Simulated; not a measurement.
# CNH4Cl, B3LYP: a self-consistent calculation at fixed positions

Program: an electronic-structure code (development build), plane waves with its own PAW datasets. The system is an isolated atom, molecule or cluster in a periodic box.

## Input

Lengths are in Å, energies in eV and positions fractional. Keys for the starting density, mixing and convergence are left out.

```yaml
crystal:
  lattice:
    - [12.699917, 0.0, 0.0]
    - [0.0, 12.510897, 0.0]
    - [0.0, 0.0, 13.346967]
  atoms:
    - { symbol: C, position: [0.496149256, 0.478135182, 0.5291431] }
    - { symbol: "N", position: [0.488150786, 0.505225866, 0.407800231] }
    - { symbol: H, position: [0.58175494, 0.424564066, 0.529657929] }
    - { symbol: H, position: [0.418905647, 0.42675325, 0.54054719] }
    - { symbol: Cl, position: [0.499856496, 0.575435934, 0.602031137] }
    - { symbol: H, position: [0.556882308, 0.549836652, 0.397968863] }
    - { symbol: H, position: [0.41824506, 0.550384173, 0.424119425] }
kpoints:
  mp_grid: { grid: [1, 1, 1], shift: [0, 0, 0] }
magnetization:
  spin_polarized: false
scf:
  occupations: { method: fermi_dirac }
hamiltonian:
  pseudopotentials: { kind: paw }
  xc: b3lyp
basis:
  ecutwfc: 420
```

## Result

- Free energy: -1786.1078 eV per cell, -255.1583 eV per atom (its zero depends on the PAW datasets)
- Valence electrons: 20
- k-points at the start of the run: 1
- Spin: not polarised

Electrons near each atom are the smooth valence density's integral over a sphere (radii in Å: C 1.06, N 1.02, H 0.66, Cl 1.28). The spheres may overlap, only waves up to 11 Å⁻¹ are summed, and the values aren't ionic charges.

| Atom | Electrons |
|---|---|
| C 1 | 4.42 |
| N 2 | 5.18 |
| H 3 | 0.70 |
| H 4 | 0.78 |
| Cl 5 | 6.67 |
| H 6 | 0.92 |
| H 7 | 0.87 |

Long-wave Fourier components of the smooth valence density, as its integral over the cell times exp(-iG·r), in electrons:

| h k l | d, Å | Re | Im |
|---|---|---|---|
| 0 0 1 | 13.347 | -16.8 | 1.41 |
| 1 0 0 | 12.700 | -19.0 | -0.61 |
| 0 1 0 | 12.511 | -18.3 | 2.38 |
| 1 0 1 | 9.200 | 15.7 | -0.80 |
| 1 0 -1 | 9.200 | 16.1 | 1.85 |
| 0 1 1 | 9.128 | 14.2 | -2.52 |
| 0 1 -1 | 9.128 | 16.6 | -0.76 |
| 1 1 0 | 8.913 | 17.4 | -1.73 |
| 1 -1 0 | 8.913 | 17.3 | 2.91 |
| 1 1 1 | 7.412 | -13.3 | 1.92 |
| 1 1 -1 | 7.412 | -16.0 | 0.30 |
| 1 -1 1 | 7.412 | -15.5 | -1.28 |
| 1 -1 -1 | 7.412 | -13.5 | -2.97 |
| 0 0 2 | 6.673 | 9.11 | -1.99 |

This state isn't known to be the ground state.
